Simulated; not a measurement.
# Ge3Ce3Pd3, PBE: a self-consistent calculation at fixed positions

Program: an electronic-structure code (development build), plane waves with its own PAW datasets. The cell is a known structure type with other elements put in, at an estimated volume. It was generated, and needn't be a real material.

## Input

Lengths are in Å, energies in eV and positions fractional. Keys for the starting density, mixing and convergence are left out.

```yaml
crystal:
  lattice:
    - [7.24346995, 0.0, 0.0]
    - [-3.62173497, 6.27303153, 0.0]
    - [0.0, 0.0, 4.25082914]
  atoms:
    - { symbol: Ge, position: [0.0, 0.0, 0.0] }
    - { symbol: Ce, position: [0.58159, 0.0, 0.0], spin: 1.0 }
    - { symbol: Ce, position: [0.41841, 0.41841, 0.0], spin: 1.0 }
    - { symbol: Ce, position: [0.0, 0.58159, 0.0], spin: 1.0 }
    - { symbol: Ge, position: [0.3333, 0.6667, 0.5] }
    - { symbol: Ge, position: [0.6667, 0.3333, 0.5] }
    - { symbol: Pd, position: [0.25011, 0.0, 0.5], spin: 1.0 }
    - { symbol: Pd, position: [0.74989, 0.74989, 0.5], spin: 1.0 }
    - { symbol: Pd, position: [0.0, 0.25011, 0.5], spin: 1.0 }
kpoints:
  mp_grid: { grid: [3, 3, 4], shift: [0.0, 0.0, 0.5] }
magnetization:
  spin_polarized: true
scf:
  occupations: { method: fermi_dirac }
hamiltonian:
  pseudopotentials: { kind: paw }
  xc: pbe
basis:
  ecutwfc: 420
```

## Result

- Free energy: -53537.7730 eV per cell, -5948.6414 eV per atom (its zero depends on the PAW datasets)
- Energy extrapolated to zero smearing: -53537.4680 eV per cell
- Valence electrons: 132
- k-points at the start of the run: 8
- Spin: collinear
- Total spin moment of the cell: about 1.5 μB

Electrons near each atom are the smooth valence density's integral over a sphere (radii in Å: Ge 1.40, Ce 1.40, Pd 1.40). The spheres may overlap, only waves up to 11 Å⁻¹ are summed, and the values aren't ionic charges. The spin moments are the program's own, from other spheres that don't overlap.

| Atom | Electrons | Spin moment, μB |
|---|---|---|
| Ge 1 | 12.95 | 0.01 |
| Ce 2 | 9.33 | 0.46 |
| Ce 3 | 9.33 | 0.46 |
| Ce 4 | 9.33 | 0.46 |
| Ge 5 | 13.14 | -0.01 |
| Ge 6 | 13.14 | -0.01 |
| Pd 7 | 17.16 | 0.00 |
| Pd 8 | 17.15 | 0.00 |
| Pd 9 | 17.16 | 0.00 |

Long-wave Fourier components of the smooth valence density, as the integral over the cell of the density times exp(-iG·r), in electrons:

| h k l | d, Å | Re | Im |
|---|---|---|---|
| 0 1 0 | 6.273 | 9.17 | 0.00 |
| 1 0 0 | 6.273 | 9.17 | 0.00 |
| 1 -1 0 | 6.273 | 9.15 | 0.00 |
| 0 0 1 | 4.251 | -33.1 | 0.00 |
| 1 1 0 | 3.622 | 11.5 | -15.5 |
| 1 -2 0 | 3.622 | 11.5 | -15.5 |
| 2 -1 0 | 3.622 | 11.5 | 15.5 |
| 0 1 1 | 3.519 | 3.79 | 0.00 |
| 0 1 -1 | 3.519 | 3.79 | 0.00 |
| 1 0 1 | 3.519 | 3.79 | 0.00 |
| 1 0 -1 | 3.519 | 3.79 | 0.00 |
| 1 -1 1 | 3.519 | 3.80 | 0.00 |
| 1 -1 -1 | 3.519 | 3.80 | 0.00 |
| 0 2 0 | 3.136 | -2.25 | 0.00 |

This state isn't known to be the ground state. An open f shell has many self-consistent states, and a run often ends in a higher one.
